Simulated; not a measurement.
# Tm2Cs2Se6Zn2, r2SCAN: a self-consistent calculation at fixed positions

Program: an electronic-structure code (development build), plane waves with its own PAW datasets. The cell matches entry 4317675 of the Crystallography Open Database, at 1.025 times its volume per atom.

## Input

Lengths are in Å, energies in eV and positions fractional. Keys for the starting density, mixing and convergence are left out.

```yaml
crystal:
  lattice:
    - [4.138417, 0.0, 0.0]
    - [2.069209, -7.978856, 0.0]
    - [0.0, 0.0, -10.908723]
  atoms:
    - { symbol: Tm, position: [0.0, 0.0, 0.0] }
    - { symbol: Tm, position: [0.0, 0.0, 0.5] }
    - { symbol: Cs, position: [0.7413, 0.5174, 0.75] }
    - { symbol: Cs, position: [0.2587, 0.4826, 0.25] }
    - { symbol: Se, position: [0.38229, 0.23542, 0.94409] }
    - { symbol: Se, position: [0.61771, 0.76458, 0.44409] }
    - { symbol: Se, position: [0.61771, 0.76458, 0.05591] }
    - { symbol: Se, position: [0.38229, 0.23542, 0.55591] }
    - { symbol: Se, position: [0.05456, 0.89088, 0.75] }
    - { symbol: Se, position: [0.94544, 0.10912, 0.25] }
    - { symbol: Zn, position: [0.45985, 0.0803, 0.75] }
    - { symbol: Zn, position: [0.54015, 0.9197, 0.25] }
kpoints:
  mp_grid: { grid: [5, 3, 2], shift: [0.5, 0.5, 0.5] }
magnetization:
  spin_polarized: false
scf:
  occupations: { method: fermi_dirac }
  lower_state_search: standard
hamiltonian:
  pseudopotentials: { kind: paw }
  xc: r2scan
basis:
  ecutwfc: 500
```

## Result

- Free energy: -76754.1346 eV per cell, -6396.1779 eV per atom (its zero depends on the PAW datasets)
- Energy extrapolated to zero smearing: -76753.7913 eV per cell
- Valence electrons: 184
- k-points at the start of the run: 8
- Spin: not polarised

Electrons near each atom are the smooth valence density's integral over a sphere (radii in Å: Tm 1.40, Cs 1.40, Se 1.40, Zn 1.40). The spheres may overlap, only waves up to 11 Å⁻¹ are summed, and the values aren't ionic charges.

| Atom | Electrons |
|---|---|
| Tm 1 | 20.74 |
| Tm 2 | 20.74 |
| Cs 3 | 6.67 |
| Cs 4 | 6.67 |
| Se 5 | 15.08 |
| Se 6 | 15.08 |
| Se 7 | 15.08 |
| Se 8 | 15.08 |
| Se 9 | 15.14 |
| Se 10 | 15.14 |
| Zn 11 | 11.28 |
| Zn 12 | 11.28 |

Long-wave Fourier components of the smooth valence density, as its integral over the cell times exp(-iG·r), in electrons:

| h k l | d, Å | Re | Im |
|---|---|---|---|
| 0 1 0 | 7.979 | 76.5 | 0.00 |
| 0 1 1 | 6.440 | 10.6 | 0.00 |
| 0 1 -1 | 6.440 | -10.6 | 0.00 |
| 0 0 2 | 5.454 | 21.5 | 0.00 |
| 0 1 2 | 4.503 | 13.7 | 0.00 |
| 0 1 -2 | 4.503 | 13.7 | 0.00 |
| 1 0 0 | 4.006 | 3.25 | 0.00 |
| 1 1 0 | 4.006 | 3.25 | 0.00 |
| 0 2 0 | 3.989 | 9.95 | 0.00 |
| 1 0 1 | 3.760 | 15.9 | 0.00 |
| 1 0 -1 | 3.760 | -15.9 | 0.00 |
| 1 1 1 | 3.760 | -15.9 | 0.00 |
| 1 1 -1 | 3.760 | 15.9 | 0.00 |
| 0 2 1 | 3.747 | -3.56 | 0.00 |

This state isn't known to be the ground state.
